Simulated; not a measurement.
# Ge2Co2Be2Pb2O2, PBE: a self-consistent calculation at fixed positions

Program: an electronic-structure code (development build), plane waves with its own PAW datasets. The cell is a stack of two films. It was generated, and needn't be a real material.

## Input

Lengths are in Å, energies in eV and positions fractional. Keys for the starting density, mixing and convergence are left out.

```yaml
crystal:
  lattice:
    - [4.050284, -0.004795, 0.069754]
    - [-0.006032, 5.047247, 0.125024]
    - [0.141051, 0.200988, 7.798196]
  atoms:
    - { symbol: Ge, position: [0.087665, 0.551462, 0.209147] }
    - { symbol: Ge, position: [0.592999, 0.046674, 0.349185] }
    - { symbol: Co, position: [0.083722, 0.05668, 0.211476] }
    - { symbol: Co, position: [0.581015, 0.551515, 0.352508] }
    - { symbol: Be, position: [0.573592, 0.79901, 0.069473] }
    - { symbol: Be, position: [0.579169, 0.295115, 0.074983] }
    - { symbol: Pb, position: [0.217189, 0.127582, 0.581624] }
    - { symbol: Pb, position: [0.701181, 0.658985, 0.834081] }
    - { symbol: O, position: [0.705518, 0.89602, 0.584031] }
    - { symbol: O, position: [0.213979, 0.900977, 0.831092] }
kpoints:
  mp_grid: { grid: [5, 4, 3], shift: [0.0, 0.0, 0.5] }
magnetization:
  spin_polarized: false
scf:
  occupations: { method: fermi_dirac }
  lower_state_search: "off"
hamiltonian:
  pseudopotentials: { kind: paw }
  xc: pbe
basis:
  ecutwfc: 420
```

## Result

- Free energy: -43967.1786 eV per cell, -4396.7179 eV per atom (its zero depends on the PAW datasets)
- Energy extrapolated to zero smearing: -43967.0793 eV per cell
- Valence electrons: 106
- k-points at the start of the run: 31
- Spin: not polarised

Electrons near each atom are the smooth valence density's integral over a sphere (radii in Å: Ge 1.40, Co 1.39, Be 1.31, Pb 1.40, O 0.95). The spheres may overlap, only waves up to 11 Å⁻¹ are summed, and the values aren't ionic charges.

| Atom | Electrons |
|---|---|
| Ge 1 | 13.12 |
| Ge 2 | 13.59 |
| Co 3 | 16.82 |
| Co 4 | 16.70 |
| Be 5 | 2.21 |
| Be 6 | 1.72 |
| Pb 7 | 12.18 |
| Pb 8 | 12.16 |
| O 9 | 5.66 |
| O 10 | 5.55 |

Long-wave Fourier components of the smooth valence density, as its integral over the cell times exp(-iG·r), in electrons:

| h k l | d, Å | Re | Im |
|---|---|---|---|
| 0 0 1 | 7.787 | -13.9 | -28.5 |
| 0 1 0 | 5.042 | 10.4 | 7.61 |
| 0 1 1 | 4.334 | -16.2 | 12.1 |
| 0 1 -1 | 4.138 | 0.77 | 4.02 |
| 1 0 0 | 4.048 | -2.74 | 0.62 |
| 0 0 2 | 3.894 | -28.3 | 10.6 |
| 1 0 1 | 3.645 | 12.2 | -8.34 |
| 1 0 -1 | 3.541 | 17.6 | -0.60 |
| 1 -1 0 | 3.163 | 20.5 | -5.72 |
| 0 1 2 | 3.160 | -9.49 | -17.2 |
| 1 1 0 | 3.151 | -5.44 | -17.3 |
| 0 1 -2 | 3.009 | 14.2 | 6.78 |
| 1 1 1 | 2.983 | 10.3 | -9.17 |
| 1 -1 -1 | 2.934 | -10.9 | -6.18 |

This state isn't known to be the ground state.
